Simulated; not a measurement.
# Ba2O4H4, a composed functional: a self-consistent calculation at fixed positions

Program: an electronic-structure code (development build), plane waves with its own PAW datasets. The cell is a known structure type with other elements put in, at an estimated volume. It was generated, and needn't be a real material.

## Input

Lengths are in Å, energies in eV and positions fractional. Keys for the starting density, mixing and convergence are left out.

```yaml
crystal:
  lattice:
    - [3.512873, 0.0, 0.0]
    - [1.756436, -6.313302, 0.0]
    - [0.0, 0.0, -6.265503]
  atoms:
    - { symbol: Ba, position: [0.182, 0.636, 0.75] }
    - { symbol: Ba, position: [0.818, 0.364, 0.25] }
    - { symbol: O, position: [0.5583, 0.8834, 0.7466] }
    - { symbol: O, position: [0.4417, 0.1166, 0.2466] }
    - { symbol: O, position: [0.7994, 0.4012, 0.8033] }
    - { symbol: O, position: [0.2006, 0.5988, 0.3033] }
    - { symbol: H, position: [0.5058, 0.9884, 0.5882] }
    - { symbol: H, position: [0.4942, 0.0116, 0.0882] }
    - { symbol: H, position: [0.9001, 0.1998, 0.8086] }
    - { symbol: H, position: [0.0999, 0.8002, 0.3086] }
kpoints:
  mp_grid: { grid: [4, 2, 2], shift: [0, 0, 0] }
magnetization:
  spin_polarized: false
scf:
  occupations: { method: fermi_dirac }
hamiltonian:
  pseudopotentials: { kind: paw }
  xc:
    exchange: pbe
    correlation: pbe
    exx: { coeff: 0.265, omega: 0.112 }
basis:
  ecutwfc: 420
```

## Result

The hybrid ran on the mesh above. Its free energy and density were then corrected to a 5×3×3 mesh, by adding the change that a PBE run showed between the two meshes.

- Free energy: -14242.2748 eV per cell, -1424.2275 eV per atom (its zero depends on the PAW datasets)
- Valence electrons: 48
- k-points at the start of the run: 12
- Spin: not polarised

Electrons near each atom are the smooth valence density's integral over a sphere (radii in Å: Ba 1.40, O 0.95, H 0.66). The spheres may overlap, only waves up to 11 Å⁻¹ are summed, and the values aren't ionic charges.

| Atom | Electrons |
|---|---|
| Ba 1 | 7.65 |
| Ba 2 | 7.65 |
| O 3 | 5.73 |
| O 4 | 5.73 |
| O 5 | 5.71 |
| O 6 | 5.71 |
| H 7 | 0.64 |
| H 8 | 0.64 |
| H 9 | 0.56 |
| H 10 | 0.56 |

Long-wave Fourier components of the smooth valence density, as its integral over the cell times exp(-iG·r), in electrons:

| h k l | d, Å | Re | Im |
|---|---|---|---|
| 0 1 0 | 6.313 | -8.57 | 0.00 |
| 0 1 1 | 4.447 | -9.07 | -2.91 |
| 0 1 -1 | 4.447 | 9.07 | -2.91 |
| 1 0 0 | 3.384 | -2.86 | 0.00 |
| 1 1 0 | 3.384 | -2.86 | 0.00 |
| 0 2 0 | 3.157 | 3.23 | 0.00 |
| 0 0 2 | 3.133 | -24.9 | 5.18 |
| 1 0 1 | 2.978 | -5.62 | 2.89 |
| 1 0 -1 | 2.978 | 5.62 | 2.89 |
| 1 1 1 | 2.978 | 5.62 | -2.89 |
| 1 1 -1 | 2.978 | -5.62 | -2.89 |
| 0 2 1 | 2.819 | -10.1 | 2.24 |
| 0 2 -1 | 2.819 | 10.1 | 2.24 |
| 0 1 2 | 2.806 | 3.25 | -5.29 |

This state isn't known to be the ground state.
